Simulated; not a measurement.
# P6NaSnRb2, a composed functional: a self-consistent calculation at fixed positions

Program: an electronic-structure code (development build), plane waves with its own PAW datasets. The cell is a known structure type with other elements put in, at an estimated volume. It was generated, and needn't be a real material.

## Input

Lengths are in Å, energies in eV and positions fractional. Keys for the starting density, mixing and convergence are left out.

```yaml
crystal:
  lattice:
    - [0.0, 4.678276, 4.678276]
    - [4.678276, 0.0, 4.678276]
    - [4.678276, 4.678276, 0.0]
  atoms:
    - { symbol: P, position: [0.77, 0.23, 0.23] }
    - { symbol: P, position: [0.23, 0.77, 0.23] }
    - { symbol: P, position: [0.23, 0.77, 0.77] }
    - { symbol: P, position: [0.77, 0.23, 0.77] }
    - { symbol: P, position: [0.23, 0.23, 0.77] }
    - { symbol: P, position: [0.77, 0.77, 0.23] }
    - { symbol: Na, position: [0.5, 0.5, 0.5] }
    - { symbol: Sn, position: [0.0, 0.0, 0.0] }
    - { symbol: Rb, position: [0.25, 0.25, 0.25] }
    - { symbol: Rb, position: [0.75, 0.75, 0.75] }
kpoints:
  mp_grid: { grid: [4, 4, 4], shift: [0.0, 0.0, 0.0] }
magnetization:
  spin_polarized: false
scf:
  occupations: { method: fermi_dirac }
  lower_state_search: "off"
hamiltonian:
  pseudopotentials: { kind: paw }
  xc: { exchange: { slater: 0.13, pbe: 0.87 }, correlation: pbe }
basis:
  ecutwfc: 420
```

## Result

- Free energy: -18463.8027 eV per cell, -1846.3803 eV per atom (its zero depends on the PAW datasets)
- Energy extrapolated to zero smearing: -18463.6908 eV per cell
- Valence electrons: 71
- k-points at the start of the run: 8
- Spin: not polarised

Electrons near each atom are the smooth valence density's integral over a sphere (radii in Å: P 1.39, Na 1.40, Sn 1.40, Rb 1.40). The spheres may overlap, only waves up to 11 Å⁻¹ are summed, and the values aren't ionic charges.

| Atom | Electrons |
|---|---|
| P 1 | 4.54 |
| P 2 | 4.54 |
| P 3 | 4.54 |
| P 4 | 4.54 |
| P 5 | 4.54 |
| P 6 | 4.54 |
| Na 7 | 8.79 |
| Sn 8 | 14.03 |
| Rb 9 | 7.54 |
| Rb 10 | 7.54 |

Long-wave Fourier components of the smooth valence density, as its integral over the cell times exp(-iG·r), in electrons:

| h k l | d, Å | Re | Im |
|---|---|---|---|
| 0 1 0 | 5.402 | 6.25 | 0.00 |
| 1 0 0 | 5.402 | 6.25 | 0.00 |
| 1 1 1 | 5.402 | 6.25 | 0.00 |
| 0 0 1 | 5.402 | 6.25 | 0.00 |
| 0 1 1 | 4.678 | 12.6 | 0.00 |
| 1 0 1 | 4.678 | 12.6 | 0.00 |
| 1 1 0 | 4.678 | 12.6 | 0.00 |
| 1 -1 0 | 3.308 | 21.0 | 0.00 |
| 1 2 1 | 3.308 | 21.0 | 0.00 |
| 2 1 1 | 3.308 | 21.0 | 0.00 |
| 0 1 -1 | 3.308 | 21.0 | 0.00 |
| 1 0 -1 | 3.308 | 21.0 | 0.00 |
| 1 1 2 | 3.308 | 21.0 | 0.00 |
| 0 2 1 | 2.821 | 0.89 | 0.00 |

This state isn't known to be the ground state.
